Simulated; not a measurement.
# Ta6B8, PBEsol: a self-consistent calculation at fixed positions

Program: an electronic-structure code (development build), plane waves with its own PAW datasets. The cell is a slab in vacuum. It was generated, and needn't be a real material.

## Input

Lengths are in Å, energies in eV and positions fractional. Keys for the starting density, mixing and convergence are left out.

```yaml
crystal:
  lattice:
    - [8.11934, 0.0, 0.0]
    - [-0.401403, 2.929395, 0.0]
    - [0.0, 0.0, 22.8943017]
  atoms:
    - { symbol: Ta, position: [0.439219, 0.257414, 0.4623255] }
    - { symbol: Ta, position: [0.559012, 0.368012, 0.60497925] }
    - { symbol: Ta, position: [0.654476, 0.810081, 0.37127143] }
    - { symbol: Ta, position: [0.765369, 0.927203, 0.51232189] }
    - { symbol: Ta, position: [0.103305, 0.565233, 0.48648525] }
    - { symbol: Ta, position: [0.226325, 0.70746, 0.62872858] }
    - { symbol: B, position: [0.938322, 0.987637, 0.42258904] }
    - { symbol: B, position: [0.056294, 0.091294, 0.56555429] }
    - { symbol: B, position: [0.151774, 0.09014, 0.40971201] }
    - { symbol: B, position: [0.271791, 0.207827, 0.54992117] }
    - { symbol: B, position: [0.81587, 0.428439, 0.43264211] }
    - { symbol: B, position: [0.939085, 0.502922, 0.57664816] }
    - { symbol: B, position: [0.280684, 0.637206, 0.39882172] }
    - { symbol: B, position: [0.399223, 0.73487, 0.54055896] }
kpoints:
  mp_grid: { grid: [3, 6, 1], shift: [0.0, 0.5, 0.0] }
magnetization:
  spin_polarized: false
scf:
  occupations: { method: fermi_dirac, width: 0.0926 }
  lower_state_search: "off"
hamiltonian:
  pseudopotentials: { kind: paw }
  xc: pbesol
efield:
  axis: 3
  dipole_correction: true
  amplitude: -0.079
basis:
  ecutwfc: 420
```

## Result

- Free energy: -60055.4874 eV per cell, -4289.6777 eV per atom (its zero depends on the PAW datasets)
- Energy extrapolated to zero smearing: -60055.3566 eV per cell
- Valence electrons: 102
- k-points at the start of the run: 9
- Spin: not polarised

Electrons near each atom are the smooth valence density's integral over a sphere (radii in Å: Ta 1.40, B 1.15). The spheres may overlap, only waves up to 11 Å⁻¹ are summed, and the values aren't ionic charges.

| Atom | Electrons |
|---|---|
| Ta 1 | 11.33 |
| Ta 2 | 11.04 |
| Ta 3 | 11.02 |
| Ta 4 | 11.24 |
| Ta 5 | 11.59 |
| Ta 6 | 11.18 |
| B 7 | 3.19 |
| B 8 | 3.39 |
| B 9 | 3.15 |
| B 10 | 3.41 |
| B 11 | 3.14 |
| B 12 | 2.95 |
| B 13 | 2.82 |
| B 14 | 3.21 |

Long-wave Fourier components of the smooth valence density, as the integral over the cell of the density times exp(-iG·r), in electrons:

| h k l | d, Å | Re | Im |
|---|---|---|---|
| 0 0 1 | 22.894 | -87.1 | 3.04 |
| 0 0 2 | 11.447 | 51.1 | -3.80 |
| 1 0 0 | 8.044 | -8.97 | -3.07 |
| 0 0 3 | 7.631 | -13.8 | 1.57 |
| 1 0 1 | 7.589 | 15.7 | 2.90 |
| 1 0 -1 | 7.589 | -4.04 | 2.09 |
| 1 0 2 | 6.582 | -10.2 | -1.22 |
| 1 0 -2 | 6.582 | 13.3 | -1.09 |
| 0 0 4 | 5.724 | -7.82 | 2.58 |
| 1 0 3 | 5.536 | -4.44 | -0.99 |
| 1 0 -3 | 5.536 | -12.7 | 0.65 |
| 1 0 4 | 4.664 | 18.8 | 2.03 |
| 1 0 -4 | 4.664 | 3.82 | -0.20 |
| 0 0 5 | 4.579 | 9.38 | -6.72 |

This state isn't known to be the ground state.
